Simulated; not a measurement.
# MnO6MoBa2, PBE with on-site exact exchange: a self-consistent calculation at fixed positions

Program: an electronic-structure code (development build), plane waves with its own PAW datasets. The cell is strained, with displaced atoms. It was generated, and needn't be a real material.

## Input

Lengths are in Å, energies in eV and positions fractional. Keys for the starting density, mixing and convergence are left out.

```yaml
crystal:
  lattice:
    - [0.116467, 4.129479, 4.032254]
    - [4.13987, 0.085988, 4.062734]
    - [4.226112, 4.2462, -0.000255]
  atoms:
    - { symbol: Mn, position: [0.990078, 0.004229, 0.000216] }
    - { symbol: O, position: [0.719081, 0.274714, 0.272016] }
    - { symbol: O, position: [0.265437, 0.736776, 0.263894] }
    - { symbol: O, position: [0.253163, 0.73742, 0.744939] }
    - { symbol: O, position: [0.753462, 0.253449, 0.727127] }
    - { symbol: O, position: [0.272656, 0.270393, 0.724897] }
    - { symbol: O, position: [0.731695, 0.760878, 0.252699] }
    - { symbol: Mo, position: [0.489088, 0.505989, 0.49831] }
    - { symbol: Ba, position: [0.256868, 0.261407, 0.241123] }
    - { symbol: Ba, position: [0.741356, 0.759509, 0.744429] }
kpoints:
  mp_grid: { grid: [4, 4, 4], shift: [0.5, 0.5, 0.5] }
magnetization:
  spin_polarized: true
scf:
  occupations: { method: fermi_dirac }
hamiltonian:
  pseudopotentials: { kind: paw }
  xc: pbe
  hubbard:
    projectors: all-electron-ortho-atomic
    sites:
      - { species: Mn, l: d, exx: { coeff: 0.19 } }
      - { species: Mo, l: d, exx: { coeff: 0.21 } }
basis:
  ecutwfc: 420
```

## Result

- Free energy: -24158.7026 eV per cell, -2415.8703 eV per atom (its zero depends on the PAW datasets)
- Energy extrapolated to zero smearing: -24158.6978 eV per cell
- Valence electrons: 85
- k-points at the start of the run: 32
- Spin: collinear
- Total spin moment of the cell: about 5.0 μB

Electrons near each atom are the smooth valence density's integral over a sphere (radii in Å: Mn 1.40, O 0.95, Mo 1.40, Ba 1.40). The spheres may overlap, only waves up to 11 Å⁻¹ are summed, and the values aren't ionic charges. The spin moments are the program's own, from other spheres that don't overlap.

| Atom | Electrons | Spin moment, μB |
|---|---|---|
| Mn 1 | 14.24 | 4.01 |
| O 2 | 5.74 | 0.02 |
| O 3 | 5.73 | 0.02 |
| O 4 | 5.70 | 0.03 |
| O 5 | 5.68 | 0.03 |
| O 6 | 5.77 | 0.02 |
| O 7 | 5.71 | 0.03 |
| Mo 8 | 13.61 | 0.07 |
| Ba 9 | 7.39 | 0.00 |
| Ba 10 | 7.39 | 0.00 |

Long-wave Fourier components of the smooth valence density, as its integral over the cell times exp(-iG·r), in electrons:

| h k l | d, Å | Re | Im |
|---|---|---|---|
| 0 0 1 | 4.816 | -0.91 | -0.17 |
| 1 1 1 | 4.815 | -0.26 | 0.14 |
| 0 1 0 | 4.686 | -0.07 | 0.15 |
| 1 0 0 | 4.639 | -1.37 | 0.08 |
| 1 0 1 | 4.141 | 21.3 | 2.22 |
| 0 1 1 | 4.121 | 21.4 | 0.90 |
| 1 1 0 | 4.047 | 21.4 | 2.74 |
| 1 1 2 | 2.995 | 15.8 | 1.48 |
| 0 1 -1 | 2.906 | 15.1 | 0.29 |
| 1 2 1 | 2.899 | 15.1 | 1.48 |
| 2 1 1 | 2.883 | 14.9 | 3.46 |
| 1 0 -1 | 2.877 | 15.1 | -0.45 |
| 1 -1 0 | 2.852 | 14.7 | 2.55 |
| 1 0 2 | 2.529 | 4.53 | -0.05 |

This state isn't known to be the ground state.
